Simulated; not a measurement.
# C2H2, PBE: a self-consistent calculation at fixed positions

Program: an electronic-structure code (development build), plane waves with its own PAW datasets. The system is an isolated atom, molecule or cluster in a periodic box.

## Input

Lengths are in Å, energies in eV and positions fractional. Keys for the starting density, mixing and convergence are left out.

```yaml
crystal:
  lattice:
    - [9.904508, 0.0, 0.0]
    - [0.0, 9.635331, 0.0]
    - [0.0, 0.0, 9.745394]
  atoms:
    - { symbol: C, position: [0.546029549, 0.479242871, 0.417640232], spin: 1.0 }
    - { symbol: C, position: [0.444906846, 0.426859591, 0.502066763], spin: 1.0 }
    - { symbol: H, position: [0.589112846, 0.573140409, 0.440967976] }
    - { symbol: H, position: [0.410887154, 0.485509079, 0.582359768] }
kpoints:
  mp_grid: { grid: [1, 1, 1], shift: [0.0, 0.0, 0.0] }
magnetization:
  spin_polarized: true
scf:
  occupations: { method: fermi_dirac }
hamiltonian:
  pseudopotentials: { kind: paw }
  xc: pbe
basis:
  ecutwfc: 420
```

## Result

- Free energy: -528.2868 eV per cell, -132.0717 eV per atom (its zero depends on the PAW datasets)
- Energy extrapolated to zero smearing: -528.2868 eV per cell
- Valence electrons: 10
- k-points at the start of the run: 1
- Spin: collinear
- Total spin moment of the cell: about 0.0 μB

Electrons near each atom are the smooth valence density's integral over a sphere (radii in Å: C 1.06, H 0.66). The spheres may overlap, only waves up to 11 Å⁻¹ are summed, and the values aren't ionic charges. The spin moments are the program's own, from other spheres that don't overlap.

| Atom | Electrons | Spin moment, μB |
|---|---|---|
| C 1 | 4.09 | -0.10 |
| C 2 | 4.09 | 0.10 |
| H 3 | 0.90 | 0.00 |
| H 4 | 0.90 | 0.00 |

Long-wave Fourier components of the smooth valence density, as its integral over the cell times exp(-iG·r), in electrons:

| h k l | d, Å | Re | Im |
|---|---|---|---|
| 1 0 0 | 9.905 | -8.81 | -0.21 |
| 0 0 1 | 9.745 | -8.77 | -1.78 |
| 0 1 0 | 9.635 | -8.92 | -1.96 |
| 1 0 1 | 6.947 | 8.61 | 1.92 |
| 1 0 -1 | 6.947 | 6.87 | -1.29 |
| 1 1 0 | 6.906 | 7.25 | 1.87 |
| 1 -1 0 | 6.906 | 8.49 | -1.63 |
| 0 1 1 | 6.852 | 7.80 | 3.42 |
| 0 1 -1 | 6.852 | 7.83 | 0.15 |
| 1 1 1 | 5.635 | -7.10 | -3.33 |
| 1 1 -1 | 5.635 | -5.55 | -0.30 |
| 1 -1 1 | 5.635 | -8.32 | -0.07 |
| 1 -1 -1 | 5.635 | -6.66 | 2.84 |
| 2 0 0 | 4.952 | 5.94 | 0.30 |

This state isn't known to be the ground state.
